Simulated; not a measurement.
# Sr4Sb8O24, PBE: a self-consistent calculation at fixed positions

Program: an electronic-structure code (development build), plane waves with its own PAW datasets. The cell is strained, with displaced atoms. It was generated, and needn't be a real material.

## Input

Lengths are in Å, energies in eV and positions fractional. Keys for the starting density, mixing and convergence are left out.

```yaml
crystal:
  lattice:
    - [2.679082, 4.608931, -5.384139]
    - [-5.29222, 9.167204, -0.010709]
    - [2.682255, 4.598178, 5.376548]
  atoms:
    - { symbol: Sr, position: [0.008453, 0.985304, 0.011269] }
    - { symbol: Sr, position: [0.009083, 0.512326, 1.0e-05] }
    - { symbol: Sr, position: [0.491955, 0.987653, 0.519444] }
    - { symbol: Sr, position: [0.491333, 0.508426, 0.501474] }
    - { symbol: Sb, position: [0.424565, 0.178203, 0.952482] }
    - { symbol: Sb, position: [0.405609, 0.661075, 0.923395] }
    - { symbol: Sb, position: [0.922843, 0.164668, 0.405805] }
    - { symbol: Sb, position: [0.909334, 0.646043, 0.412559] }
    - { symbol: Sb, position: [0.08204, 0.351704, 0.571007] }
    - { symbol: Sb, position: [0.092061, 0.827422, 0.589329] }
    - { symbol: Sb, position: [0.576382, 0.34798, 0.063841] }
    - { symbol: Sb, position: [0.583173, 0.825047, 0.082196] }
    - { symbol: O, position: [0.03516, 0.327511, 0.337746] }
    - { symbol: O, position: [0.040361, 0.793725, 0.334884] }
    - { symbol: O, position: [0.545915, 0.309916, 0.825946] }
    - { symbol: O, position: [0.550603, 0.820298, 0.828235] }
    - { symbol: O, position: [0.331409, 0.203105, 0.641792] }
    - { symbol: O, position: [0.348406, 0.705037, 0.633457] }
    - { symbol: O, position: [0.830913, 0.213901, 0.155109] }
    - { symbol: O, position: [0.857508, 0.696701, 0.130606] }
    - { symbol: O, position: [0.17823, 0.000164, 0.448679] }
    - { symbol: O, position: [0.141366, 0.490677, 0.449137] }
    - { symbol: O, position: [0.64011, 0.018961, 0.961329] }
    - { symbol: O, position: [0.677391, 0.497998, 0.983918] }
    - { symbol: O, position: [0.164196, 0.308137, 0.852831] }
    - { symbol: O, position: [0.109809, 0.824376, 0.838032] }
    - { symbol: O, position: [0.657142, 0.299831, 0.362545] }
    - { symbol: O, position: [0.666285, 0.812116, 0.343436] }
    - { symbol: O, position: [0.458614, 0.198955, 0.15598] }
    - { symbol: O, position: [0.475314, 0.679565, 0.167814] }
    - { symbol: O, position: [0.975031, 0.196046, 0.65581] }
    - { symbol: O, position: [0.925872, 0.713283, 0.637065] }
    - { symbol: O, position: [0.340872, 0.996873, 0.020902] }
    - { symbol: O, position: [0.304737, 0.508846, 0.98233] }
    - { symbol: O, position: [0.836914, 0.010014, 0.559606] }
    - { symbol: O, position: [0.80723, 0.509733, 0.519497] }
kpoints:
  mp_grid: { grid: [3, 2, 3], shift: [0.5, 0.5, 0.0] }
magnetization:
  spin_polarized: false
scf:
  occupations: { method: fermi_dirac, width: 0.0199 }
  lower_state_search: "off"
hamiltonian:
  pseudopotentials: { kind: paw }
  xc: pbe
basis:
  ecutwfc: 420
```

## Result

- Free energy: -79666.2354 eV per cell, -2212.9510 eV per atom (its zero depends on the PAW datasets)
- Energy extrapolated to zero smearing: -79666.2354 eV per cell
- Valence electrons: 304
- k-points at the start of the run: 9
- Spin: not polarised

Electrons near each atom are the smooth valence density's integral over a sphere (radii in Å: Sr 1.40, Sb 1.40, O 0.95). The spheres may overlap, only waves up to 11 Å⁻¹ are summed, and the values aren't ionic charges.

| Atom | Electrons |
|---|---|
| Sr 1 | 7.99 |
| Sr 2 | 8.10 |
| Sr 3 | 8.04 |
| Sr 4 | 8.01 |
| Sb 5 | 14.84 |
| Sb 6 | 13.55 |
| Sb 7 | 14.02 |
| Sb 8 | 14.38 |
| Sb 9 | 14.89 |
| Sb 10 | 14.01 |
| Sb 11 | 14.03 |
| Sb 12 | 13.99 |
| O 13 | 5.79 |
| O 14 | 5.69 |
| O 15 | 5.78 |
| O 16 | 5.70 |
| O 17 | 5.72 |
| O 18 | 5.79 |
| O 19 | 5.91 |
| O 20 | 5.78 |
| O 21 | 5.71 |
| O 22 | 6.09 |
| O 23 | 5.78 |
| O 24 | 5.73 |
| O 25 | 5.77 |
| O 26 | 5.74 |
| O 27 | 5.70 |
| O 28 | 5.76 |
| O 29 | 6.01 |
| O 30 | 5.79 |
| O 31 | 5.70 |
| O 32 | 5.72 |
| O 33 | 5.72 |
| O 34 | 5.78 |
| O 35 | 5.68 |
| O 36 | 5.84 |

Long-wave Fourier components of the smooth valence density, as its integral over the cell times exp(-iG·r), in electrons:

| h k l | d, Å | Re | Im |
|---|---|---|---|
| 0 1 0 | 9.186 | -6.27 | 1.93 |
| 1 0 0 | 7.015 | 0.93 | 0.05 |
| 0 0 1 | 7.011 | 0.94 | -1.73 |
| 1 1 0 | 6.994 | -4.14 | 1.16 |
| 0 1 1 | 6.980 | -1.00 | 1.65 |
| 1 0 -1 | 5.380 | -107 | 1.91 |
| 1 1 1 | 5.327 | -3.40 | 11.2 |
| 0 1 -1 | 4.775 | 2.12 | -4.17 |
| 1 -1 0 | 4.773 | -0.64 | -3.61 |
| 1 2 0 | 4.753 | 5.21 | -1.10 |
| 0 2 1 | 4.745 | -8.24 | 0.93 |
| 1 1 -1 | 4.646 | 7.44 | 4.39 |
| 1 -1 -1 | 4.640 | 4.00 | -6.71 |
| 1 0 1 | 4.623 | -36.3 | -3.20 |

This state isn't known to be the ground state.
